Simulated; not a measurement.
# B4COCl6, PBEsol: a self-consistent calculation at fixed positions

Program: an electronic-structure code (development build), plane waves with its own PAW datasets. The cell is a slab in vacuum. It was generated, and needn't be a real material.

## Input

Lengths are in Å, energies in eV and positions fractional. Keys for the starting density, mixing and convergence are left out.

```yaml
crystal:
  lattice:
    - [6.877295, 0.0, 0.0]
    - [-2.150265, -6.976606, 0.0]
    - [0.0, 0.0, 22.40557804]
  atoms:
    - { symbol: B, position: [0.267089, 0.266252, 0.3890702] }
    - { symbol: B, position: [0.271854, 0.021989, 0.39158745] }
    - { symbol: B, position: [0.016139, 0.272169, 0.3925785] }
    - { symbol: B, position: [0.948736, 0.940979, 0.59682281] }
    - { symbol: C, position: [0.385623, 0.371009, 0.44240231] }
    - { symbol: O, position: [0.45945, 0.457716, 0.48165927] }
    - { symbol: Cl, position: [0.725038, 0.395921, 0.61092981] }
    - { symbol: Cl, position: [0.404972, 0.714158, 0.60976477] }
    - { symbol: Cl, position: [0.862957, 0.853178, 0.52371386] }
    - { symbol: Cl, position: [0.390162, 0.933714, 0.45306159] }
    - { symbol: Cl, position: [0.938612, 0.389782, 0.45292411] }
    - { symbol: Cl, position: [0.155586, 0.152477, 0.60093227] }
kpoints:
  mp_grid: { grid: [3, 3, 1], shift: [0.0, 0.5, 0.0] }
magnetization:
  spin_polarized: false
scf:
  occupations: { method: fermi_dirac }
hamiltonian:
  pseudopotentials: { kind: paw }
  xc: pbesol
basis:
  ecutwfc: 420
efield:
  axis: 3
  dipole_correction: true
```

## Result

- Free energy: -7774.8446 eV per cell, -647.9037 eV per atom (its zero depends on the PAW datasets)
- Energy extrapolated to zero smearing: -7774.6228 eV per cell
- Valence electrons: 64
- k-points at the start of the run: 5
- Spin: not polarised

Electrons near each atom are the smooth valence density's integral over a sphere (radii in Å: B 1.15, C 1.06, O 0.95, Cl 1.28). The spheres may overlap, only waves up to 11 Å⁻¹ are summed, and the values aren't ionic charges.

| Atom | Electrons |
|---|---|
| B 1 | 3.21 |
| B 2 | 2.56 |
| B 3 | 2.69 |
| B 4 | 2.72 |
| C 5 | 5.14 |
| O 6 | 6.01 |
| Cl 7 | 5.95 |
| Cl 8 | 5.95 |
| Cl 9 | 6.23 |
| Cl 10 | 6.21 |
| Cl 11 | 6.25 |
| Cl 12 | 6.21 |

Long-wave Fourier components of the smooth valence density, as its integral over the cell times exp(-iG·r), in electrons:

| h k l | d, Å | Re | Im |
|---|---|---|---|
| 0 0 1 | 22.406 | -55.1 | 4.09 |
| 0 0 2 | 11.203 | 32.9 | -4.72 |
| 0 0 3 | 7.468 | -8.03 | 0.57 |
| 0 1 0 | 6.977 | -2.20 | -7.88 |
| 0 1 1 | 6.661 | -2.57 | 5.88 |
| 0 1 -1 | 6.661 | 6.68 | 6.21 |
| 1 0 0 | 6.572 | -1.99 | -7.58 |
| 1 0 1 | 6.306 | -2.73 | 5.97 |
| 1 0 -1 | 6.306 | 6.48 | 5.84 |
| 0 1 2 | 5.922 | 5.73 | -2.27 |
| 0 1 -2 | 5.922 | -9.25 | -0.81 |
| 1 -1 0 | 5.694 | 8.72 | -0.43 |
| 1 0 2 | 5.669 | 5.70 | -2.79 |
| 1 0 -2 | 5.669 | -9.02 | -0.70 |

This state isn't known to be the ground state.
